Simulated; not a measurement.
# P2Te2Ca2, PBE: a self-consistent calculation at fixed positions

Program: an electronic-structure code (development build), plane waves with its own PAW datasets. The cell is a known structure type with other elements put in, then strained and with its atoms displaced. It was generated, and needn't be a real material.

## Input

Lengths are in Å, energies in eV and positions fractional. Keys for the starting density, mixing and convergence are left out.

```yaml
crystal:
  lattice:
    - [-0.000224, 4.279125, 0.072855]
    - [4.111499, -0.000224, -0.032498]
    - [2.123114, 1.988179, -8.663746]
  atoms:
    - { symbol: P, position: [0.478734, 0.03053, 1.0e-06] }
    - { symbol: P, position: [0.003173, 0.416571, 0.016707] }
    - { symbol: Te, position: [0.286575, 0.292687, 0.352162] }
    - { symbol: Te, position: [0.653319, 0.656609, 0.626633] }
    - { symbol: Ca, position: [0.04847, 0.123814, 0.780555] }
    - { symbol: Ca, position: [0.890811, 0.891361, 0.217485] }
kpoints:
  mp_grid: { grid: [4, 5, 2], shift: [0.0, 0.0, 0.0] }
magnetization:
  spin_polarized: false
scf:
  occupations: { method: fermi_dirac }
  lower_state_search: "off"
hamiltonian:
  pseudopotentials: { kind: paw }
  xc: pbe
basis:
  ecutwfc: 420
```

## Result

- Free energy: -19107.6818 eV per cell, -3184.6136 eV per atom (its zero depends on the PAW datasets)
- Energy extrapolated to zero smearing: -19107.6016 eV per cell
- Valence electrons: 62
- k-points at the start of the run: 22
- Spin: not polarised

Electrons near each atom are the smooth valence density's integral over a sphere (radii in Å: P 1.39, Te 1.40, Ca 1.40). The spheres may overlap, only waves up to 11 Å⁻¹ are summed, and the values aren't ionic charges.

| Atom | Electrons |
|---|---|
| P 1 | 4.23 |
| P 2 | 4.36 |
| Te 3 | 14.03 |
| Te 4 | 14.03 |
| Ca 5 | 8.55 |
| Ca 6 | 8.69 |

Long-wave Fourier components of the smooth valence density, as its integral over the cell times exp(-iG·r), in electrons:

| h k l | d, Å | Re | Im |
|---|---|---|---|
| 0 0 1 | 8.679 | -6.87 | -1.74 |
| 0 0 2 | 4.340 | -11.0 | -1.30 |
| 1 0 0 | 4.187 | 2.82 | 0.15 |
| 1 0 1 | 4.120 | -0.96 | -1.60 |
| 0 1 1 | 4.015 | 1.73 | -4.41 |
| 0 1 0 | 3.986 | 1.10 | -3.93 |
| 1 0 -1 | 3.498 | 16.6 | 1.76 |
| 1 0 2 | 3.384 | 11.4 | 3.93 |
| 0 1 2 | 3.376 | 13.8 | 4.82 |
| 0 1 -1 | 3.327 | 13.8 | 0.51 |
| 1 1 1 | 2.964 | 24.4 | 8.41 |
| 1 -1 0 | 2.963 | 25.7 | 3.51 |
| 0 0 3 | 2.893 | 11.9 | 2.50 |
| 1 -1 -1 | 2.835 | -10.1 | 1.74 |

This state isn't known to be the ground state.
